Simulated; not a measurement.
# Ba2Cd2Sb2F2, r2SCAN: a self-consistent calculation at fixed positions

Program: an electronic-structure code (development build), plane waves with its own PAW datasets. The cell matches entry 7026685 of the Crystallography Open Database, at 1.037 times its volume per atom.

## Input

Lengths are in Å, energies in eV and positions fractional. Keys for the starting density, mixing and convergence are left out.

```yaml
crystal:
  lattice:
    - [4.635325, 0.0, 0.0]
    - [0.0, 4.635325, 0.0]
    - [0.0, 0.0, 9.859378]
  atoms:
    - { symbol: Ba, position: [0.25, 0.25, 0.35865] }
    - { symbol: Ba, position: [0.75, 0.75, 0.64135] }
    - { symbol: Cd, position: [0.25, 0.75, 0.0] }
    - { symbol: Cd, position: [0.75, 0.25, 0.0] }
    - { symbol: Sb, position: [0.25, 0.25, 0.81486] }
    - { symbol: Sb, position: [0.75, 0.75, 0.18514] }
    - { symbol: F, position: [0.25, 0.75, 0.5] }
    - { symbol: F, position: [0.75, 0.25, 0.5] }
kpoints:
  mp_grid: { grid: [4, 4, 2], shift: [0.0, 0.0, 0.0] }
magnetization:
  spin_polarized: false
scf:
  occupations: { method: gaussian, width: 0.0872 }
  lower_state_search: "off"
hamiltonian:
  pseudopotentials: { kind: paw }
  xc: r2scan
basis:
  ecutwfc: 500
```

## Result

- Free energy: -43093.3823 eV per cell, -5386.6728 eV per atom (its zero depends on the PAW datasets)
- Energy extrapolated to zero smearing: -43093.3823 eV per cell
- Valence electrons: 104
- k-points at the start of the run: 12
- Spin: not polarised

Electrons near each atom are the smooth valence density's integral over a sphere (radii in Å: Ba 1.40, Cd 1.40, Sb 1.40, F 0.96). The spheres may overlap, only waves up to 11 Å⁻¹ are summed, and the values aren't ionic charges.

| Atom | Electrons |
|---|---|
| Ba 1 | 7.32 |
| Ba 2 | 7.32 |
| Cd 3 | 18.70 |
| Cd 4 | 18.70 |
| Sb 5 | 13.20 |
| Sb 6 | 13.20 |
| F 7 | 6.72 |
| F 8 | 6.72 |

Long-wave Fourier components of the smooth valence density, as its integral over the cell times exp(-iG·r), in electrons:

| h k l | d, Å | Re | Im |
|---|---|---|---|
| 0 0 1 | 9.859 | 24.6 | 0.00 |
| 0 0 2 | 4.930 | 27.6 | 0.00 |
| 0 1 1 | 4.195 | 12.3 | 0.00 |
| 0 1 -1 | 4.195 | -12.3 | 0.00 |
| 1 0 1 | 4.195 | 12.3 | 0.00 |
| 1 0 -1 | 4.195 | -12.3 | 0.00 |
| 0 1 2 | 3.377 | 22.4 | 0.00 |
| 0 1 -2 | 3.377 | -22.4 | 0.00 |
| 1 0 2 | 3.377 | 22.4 | 0.00 |
| 1 0 -2 | 3.377 | -22.4 | 0.00 |
| 0 0 3 | 3.287 | 5.96 | 0.00 |
| 1 1 0 | 3.278 | 13.0 | 0.00 |
| 1 -1 0 | 3.278 | -13.0 | 0.00 |
| 1 1 1 | 3.110 | 13.6 | 0.00 |

This state isn't known to be the ground state.
